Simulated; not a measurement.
# Co2F4, PBE: a self-consistent calculation at fixed positions

Program: an electronic-structure code (development build), plane waves with its own PAW datasets. The cell is a known structure type with other elements put in, at an estimated volume. It was generated, and needn't be a real material.

## Input

Lengths are in Å, energies in eV and positions fractional. Keys for the starting density, mixing and convergence are left out.

```yaml
crystal:
  lattice:
    - [4.82612046, 0.0, 0.0]
    - [0.0, 4.82612046, 0.0]
    - [0.0, 0.0, 3.17245837]
  symmetry: { detect: false, time_reversal: true }
  atoms:
    - { symbol: Co, position: [0.0, 0.0, 0.0], spin: 3.0 }
    - { symbol: Co, position: [0.5, 0.5, 0.5], spin: -3.0 }
    - { symbol: F, position: [0.304, 0.304, 0.0] }
    - { symbol: F, position: [0.696, 0.696, 0.0] }
    - { symbol: F, position: [0.804, 0.196, 0.5] }
    - { symbol: F, position: [0.196, 0.804, 0.5] }
kpoints:
  mp_grid: { grid: [4, 4, 6], shift: [0.0, 0.0, 0.0] }
magnetization:
  spin_polarized: true
scf:
  occupations: { method: fermi_dirac, width: 0.0225 }
hamiltonian:
  pseudopotentials: { kind: paw }
  xc: pbe
basis:
  ecutwfc: 420
```

## Result

- Free energy: -13484.9719 eV per cell, -2247.4953 eV per atom (its zero depends on the PAW datasets)
- Energy extrapolated to zero smearing: -13484.9719 eV per cell
- Valence electrons: 62
- k-points at the start of the run: 52
- Spin: collinear
- Total spin moment of the cell: about 0.0 μB

Electrons near each atom are the smooth valence density's integral over a sphere (radii in Å: Co 1.39, F 0.96). The spheres may overlap, only waves up to 11 Å⁻¹ are summed, and the values aren't ionic charges. The spin moments are the program's own, from other spheres that don't overlap.

| Atom | Electrons | Spin moment, μB |
|---|---|---|
| Co 1 | 16.31 | 2.54 |
| Co 2 | 16.31 | -2.54 |
| F 3 | 6.72 | -0.03 |
| F 4 | 6.72 | -0.03 |
| F 5 | 6.72 | 0.03 |
| F 6 | 6.72 | 0.03 |

Long-wave Fourier components of the smooth valence density, as its integral over the cell times exp(-iG·r), in electrons:

| h k l | d, Å | Re | Im |
|---|---|---|---|
| 1 1 0 | 3.413 | 28.8 | 0.00 |
| 1 -1 0 | 3.413 | 28.8 | 0.00 |
| 0 1 1 | 2.651 | 16.5 | 0.00 |
| 0 1 -1 | 2.651 | 16.5 | 0.00 |
| 1 0 1 | 2.651 | 16.5 | 0.00 |
| 1 0 -1 | 2.651 | 16.5 | 0.00 |
| 0 2 0 | 2.413 | 7.31 | 0.00 |
| 2 0 0 | 2.413 | 7.38 | 0.00 |
| 1 1 1 | 2.324 | -16.3 | 0.00 |
| 1 1 -1 | 2.324 | -16.3 | 0.00 |
| 1 -1 1 | 2.324 | 16.3 | 0.00 |
| 1 -1 -1 | 2.324 | 16.3 | 0.00 |
| 1 2 0 | 2.158 | 10.2 | 0.00 |
| 1 -2 0 | 2.158 | -10.2 | 0.00 |

This state isn't known to be the ground state.
